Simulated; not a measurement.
# AlCH3, PBE: a self-consistent calculation at fixed positions

Program: an electronic-structure code (development build), plane waves with its own PAW datasets. The system is an isolated atom, molecule or cluster in a periodic box.

## Input

Lengths are in Å, energies in eV and positions fractional. Keys for the starting density, mixing and convergence are left out.

```yaml
crystal:
  lattice:
    - [10.77625, 0.0, 0.0]
    - [0.0, 13.45549, 0.0]
    - [0.0, 0.0, 11.545292]
  atoms:
    - { symbol: Al, position: [0.486266244, 0.53601459, 0.535081616] }
    - { symbol: C, position: [0.528521397, 0.4065263, 0.51031611] }
    - { symbol: H, position: [0.45112618, 0.638701504, 0.549601588] }
    - { symbol: H, position: [0.534637277, 0.384185274, 0.421076265] }
    - { symbol: H, position: [0.54887382, 0.361298496, 0.578923735] }
kpoints:
  mp_grid: { grid: [1, 1, 1], shift: [0.0, 0.0, 0.0] }
magnetization:
  spin_polarized: false
scf:
  occupations: { method: fermi_dirac }
  lower_state_search: "off"
hamiltonian:
  pseudopotentials: { kind: paw }
  xc: pbe
basis:
  ecutwfc: 420
```

## Result

- Free energy: -832.5184 eV per cell, -166.5037 eV per atom (its zero depends on the PAW datasets)
- Energy extrapolated to zero smearing: -832.5184 eV per cell
- Valence electrons: 10
- k-points at the start of the run: 1
- Spin: not polarised

Electrons near each atom are the smooth valence density's integral over a sphere (radii in Å: Al 1.40, C 1.06, H 0.66). The spheres may overlap, only waves up to 11 Å⁻¹ are summed, and the values aren't ionic charges.

| Atom | Electrons |
|---|---|
| Al 1 | 2.45 |
| C 2 | 4.23 |
| H 3 | 0.73 |
| H 4 | 0.87 |
| H 5 | 0.94 |

Long-wave Fourier components of the smooth valence density, as its integral over the cell times exp(-iG·r), in electrons:

| h k l | d, Å | Re | Im |
|---|---|---|---|
| 0 1 0 | 13.456 | -7.88 | -2.39 |
| 0 0 1 | 11.545 | -9.20 | 1.11 |
| 1 0 0 | 10.776 | -9.11 | 0.71 |
| 0 1 1 | 8.762 | 7.10 | 1.38 |
| 0 1 -1 | 8.762 | 7.43 | 3.06 |
| 1 1 0 | 8.411 | 8.13 | 1.68 |
| 1 -1 0 | 8.411 | 6.19 | -2.83 |
| 1 0 1 | 7.878 | 8.46 | -1.65 |
| 1 0 -1 | 7.878 | 8.33 | 0.33 |
| 1 1 1 | 6.798 | -7.41 | -0.67 |
| 1 1 -1 | 6.798 | -7.61 | -2.44 |
| 1 -1 1 | 6.798 | -5.92 | 3.24 |
| 1 -1 -1 | 6.798 | -5.52 | 2.03 |
| 0 2 0 | 6.728 | 3.00 | 3.65 |

This state isn't known to be the ground state.
